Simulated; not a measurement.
# Ca4As2, PBE: a self-consistent calculation at fixed positions

Program: an electronic-structure code (development build), plane waves with its own PAW datasets. The cell is a known structure type with other elements put in, then strained and with its atoms displaced. It was generated, and needn't be a real material.

## Input

Lengths are in Å, energies in eV and positions fractional. Keys for the starting density, mixing and convergence are left out.

```yaml
crystal:
  lattice:
    - [0.039476, 4.52964, 0.017926]
    - [4.65428, 0.039476, 0.038225]
    - [2.279904, 2.25315, -8.045882]
  atoms:
    - { symbol: Ca, position: [0.501553, 0.9484, 0.033973] }
    - { symbol: Ca, position: [0.985126, 0.533643, 0.994223] }
    - { symbol: Ca, position: [0.359848, 0.305233, 0.33449] }
    - { symbol: Ca, position: [0.600146, 0.606632, 0.662998] }
    - { symbol: As, position: [0.14405, 0.074722, 0.690488] }
    - { symbol: As, position: [0.935397, 0.863099, 0.270966] }
kpoints:
  mp_grid: { grid: [4, 4, 3], shift: [0.0, 0.0, 0.0] }
magnetization:
  spin_polarized: false
scf:
  occupations: { method: fermi_dirac }
  lower_state_search: "off"
hamiltonian:
  pseudopotentials: { kind: paw }
  xc: pbe
basis:
  ecutwfc: 420
```

## Result

- Free energy: -16984.4061 eV per cell, -2830.7344 eV per atom (its zero depends on the PAW datasets)
- Energy extrapolated to zero smearing: -16984.3888 eV per cell
- Valence electrons: 70
- k-points at the start of the run: 26
- Spin: not polarised

Electrons near each atom are the smooth valence density's integral over a sphere (radii in Å: Ca 1.40, As 1.40). The spheres may overlap, only waves up to 11 Å⁻¹ are summed, and the values aren't ionic charges.

| Atom | Electrons |
|---|---|
| Ca 1 | 8.54 |
| Ca 2 | 8.51 |
| Ca 3 | 8.42 |
| Ca 4 | 8.36 |
| As 5 | 14.00 |
| As 6 | 14.06 |

Long-wave Fourier components of the smooth valence density, as its integral over the cell times exp(-iG·r), in electrons:

| h k l | d, Å | Re | Im |
|---|---|---|---|
| 0 0 1 | 8.073 | 1.56 | -2.48 |
| 0 1 0 | 4.491 | 10.8 | 5.34 |
| 0 1 1 | 4.452 | 3.85 | 3.57 |
| 1 0 0 | 4.369 | 8.43 | -5.48 |
| 1 0 1 | 4.352 | 6.49 | 0.87 |
| 0 0 2 | 4.037 | -13.6 | -7.57 |
| 0 1 -1 | 3.549 | -6.45 | 6.82 |
| 0 1 2 | 3.492 | -8.10 | -5.52 |
| 1 0 -1 | 3.478 | -4.39 | 6.85 |
| 1 0 2 | 3.452 | -9.80 | 5.50 |
| 1 1 1 | 3.274 | 17.0 | 5.54 |
| 1 -1 0 | 3.218 | 19.4 | -10.7 |
| 1 1 0 | 3.052 | -7.22 | -1.87 |
| 1 1 2 | 3.016 | -33.0 | -5.40 |

This state isn't known to be the ground state.
